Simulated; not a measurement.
# O4BrGdBi2, PBE: a self-consistent calculation at fixed positions

Program: an electronic-structure code (development build), plane waves with its own PAW datasets. The cell is a known structure type with other elements put in, then strained and with its atoms displaced. It was generated, and needn't be a real material.

## Input

Lengths are in Å, energies in eV and positions fractional. Keys for the starting density, mixing and convergence are left out.

```yaml
crystal:
  lattice:
    - [4.041178, -0.032854, -0.022718]
    - [-0.032854, 4.026921, 0.037655]
    - [-0.055057, 0.091257, 9.273856]
  atoms:
    - { symbol: O, position: [0.48577, 0.035812, 0.836211] }
    - { symbol: O, position: [0.009374, 0.514726, 0.851601] }
    - { symbol: O, position: [0.508955, 0.967637, 0.155171] }
    - { symbol: O, position: [0.016894, 0.523016, 0.153498] }
    - { symbol: Br, position: [0.011337, 0.966264, 0.506503] }
    - { symbol: Gd, position: [0.004622, 0.986035, 0.981239] }
    - { symbol: Bi, position: [0.469599, 0.514406, 0.734816] }
    - { symbol: Bi, position: [0.540593, 0.523236, 0.266319] }
kpoints:
  mp_grid: { grid: [5, 5, 2], shift: [0.5, 0.0, 0.0] }
magnetization:
  spin_polarized: false
scf:
  occupations: { method: fermi_dirac }
  lower_state_search: "off"
hamiltonian:
  pseudopotentials: { kind: paw }
  xc: pbe
basis:
  ecutwfc: 420
```

## Result

- Free energy: -39175.5728 eV per cell, -4896.9466 eV per atom (its zero depends on the PAW datasets)
- Energy extrapolated to zero smearing: -39175.2001 eV per cell
- Valence electrons: 79
- k-points at the start of the run: 26
- Spin: not polarised

Electrons near each atom are the smooth valence density's integral over a sphere (radii in Å: O 0.95, Br 1.40, Gd 1.40, Bi 1.40). The spheres may overlap, only waves up to 11 Å⁻¹ are summed, and the values aren't ionic charges.

| Atom | Electrons |
|---|---|
| O 1 | 5.69 |
| O 2 | 5.69 |
| O 3 | 5.65 |
| O 4 | 5.62 |
| Br 5 | 6.04 |
| Gd 6 | 15.78 |
| Bi 7 | 12.72 |
| Bi 8 | 12.75 |

Long-wave Fourier components of the smooth valence density, as its integral over the cell times exp(-iG·r), in electrons:

| h k l | d, Å | Re | Im |
|---|---|---|---|
| 0 0 1 | 9.272 | 20.6 | 2.24 |
| 0 0 2 | 4.636 | -11.1 | 2.79 |
| 1 0 0 | 4.041 | -2.24 | -1.09 |
| 0 1 0 | 4.026 | -2.87 | 5.52 |
| 1 0 -1 | 3.720 | 6.01 | -1.97 |
| 0 1 1 | 3.719 | 12.0 | 2.43 |
| 1 0 1 | 3.689 | 15.2 | 0.54 |
| 0 1 -1 | 3.667 | 7.33 | -1.04 |
| 0 0 3 | 3.091 | -6.01 | 3.74 |
| 0 1 2 | 3.069 | 29.8 | 1.28 |
| 1 0 -2 | 3.063 | 29.8 | -3.14 |
| 1 0 2 | 3.029 | 29.0 | 1.81 |
| 0 1 -2 | 3.011 | 25.7 | -2.25 |
| 1 -1 0 | 2.875 | 9.91 | -1.24 |

This state isn't known to be the ground state.
